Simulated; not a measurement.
# MnNbF6, a composed functional +U: a self-consistent calculation at fixed positions

Program: an electronic-structure code (development build), plane waves with its own PAW datasets. The cell is strained, with displaced atoms. It was generated, and needn't be a real material. It carries a charge of +2 e.

## Input

Lengths are in Å, energies in eV and positions fractional. Keys for the starting density, mixing and convergence are left out.

```yaml
crystal:
  lattice:
    - [5.335041, 0.029167, 0.081129]
    - [-2.642261, 4.660342, 0.016125]
    - [0.055471, -3.058269, 4.907273]
  atoms:
    - { symbol: Mn, position: [0.487849, 0.007408, 0.500548] }
    - { symbol: Nb, position: [0.997723, 0.984139, 0.994565] }
    - { symbol: F, position: [0.358189, 0.484802, 0.238803] }
    - { symbol: F, position: [0.773164, 0.111457, 0.240108] }
    - { symbol: F, position: [0.130556, 0.880885, 0.226844] }
    - { symbol: F, position: [0.627348, 0.51226, 0.753912] }
    - { symbol: F, position: [0.21598, 0.890331, 0.761066] }
    - { symbol: F, position: [0.866179, 0.099097, 0.757615] }
kpoints:
  mp_grid: { grid: [4, 5, 4], shift: [0.5, 0.5, 0.5] }
magnetization:
  spin_polarized: false
scf:
  occupations: { method: cold, width: 0.0171 }
  lower_state_search: "off"
hamiltonian:
  pseudopotentials: { kind: paw }
  xc: { exchange: r2scan, correlation: pbe }
  hubbard:
    projectors: all-electron-ortho-atomic
    sites: [{ species: Mn, l: d, u_eff: 1.6 }]
total_charge: 2
basis:
  ecutwfc: 500
```

## Result

- Free energy: -13335.2141 eV per cell, -1666.9018 eV per atom (its zero depends on the PAW datasets)
- Energy extrapolated to zero smearing: -13335.2141 eV per cell
- Valence electrons: 68
- k-points at the start of the run: 40
- Spin: not polarised

Electrons near each atom are the smooth valence density's integral over a sphere (radii in Å: Mn 1.40, Nb 1.40, F 0.96). The spheres may overlap, only waves up to 11 Å⁻¹ are summed, and the values aren't ionic charges.

| Atom | Electrons |
|---|---|
| Mn 1 | 13.37 |
| Nb 2 | 11.49 |
| F 3 | 6.64 |
| F 4 | 6.71 |
| F 5 | 6.71 |
| F 6 | 6.67 |
| F 7 | 6.77 |
| F 8 | 6.68 |

Eigenvalues of the Hubbard occupation matrices (for one spin):

- Mn 1 3d: 0.08 0.13 0.16 0.99 0.99

Long-wave Fourier components of the smooth valence density, as the integral over the cell of the density times exp(-iG·r), in electrons:

| h k l | d, Å | Re | Im |
|---|---|---|---|
| 0 0 1 | 4.942 | -0.33 | 0.39 |
| 1 0 0 | 4.488 | -0.68 | -0.95 |
| 0 1 -1 | 4.428 | -0.96 | 0.93 |
| 1 -1 0 | 4.386 | 0.58 | -2.04 |
| 0 1 0 | 3.997 | 25.9 | 0.66 |
| 1 -1 1 | 3.941 | 26.0 | 1.89 |
| 1 0 -1 | 3.876 | 25.7 | 0.08 |
| 1 0 1 | 2.954 | 11.3 | 0.35 |
| 0 1 -2 | 2.871 | 9.92 | -0.28 |
| 1 -1 -1 | 2.870 | 9.77 | -1.10 |
| 1 1 -1 | 2.703 | 3.67 | 0.38 |
| 1 -2 1 | 2.678 | 2.37 | 1.07 |
| 2 -1 0 | 2.667 | -1.53 | 1.06 |
| 0 1 1 | 2.531 | -3.95 | 1.95 |

A later search on this cell and these settings reached a state 4.2 meV per atom lower, so the state above isn't the ground state. Spin polarisation was switched off, and a magnetic state may lie much lower.
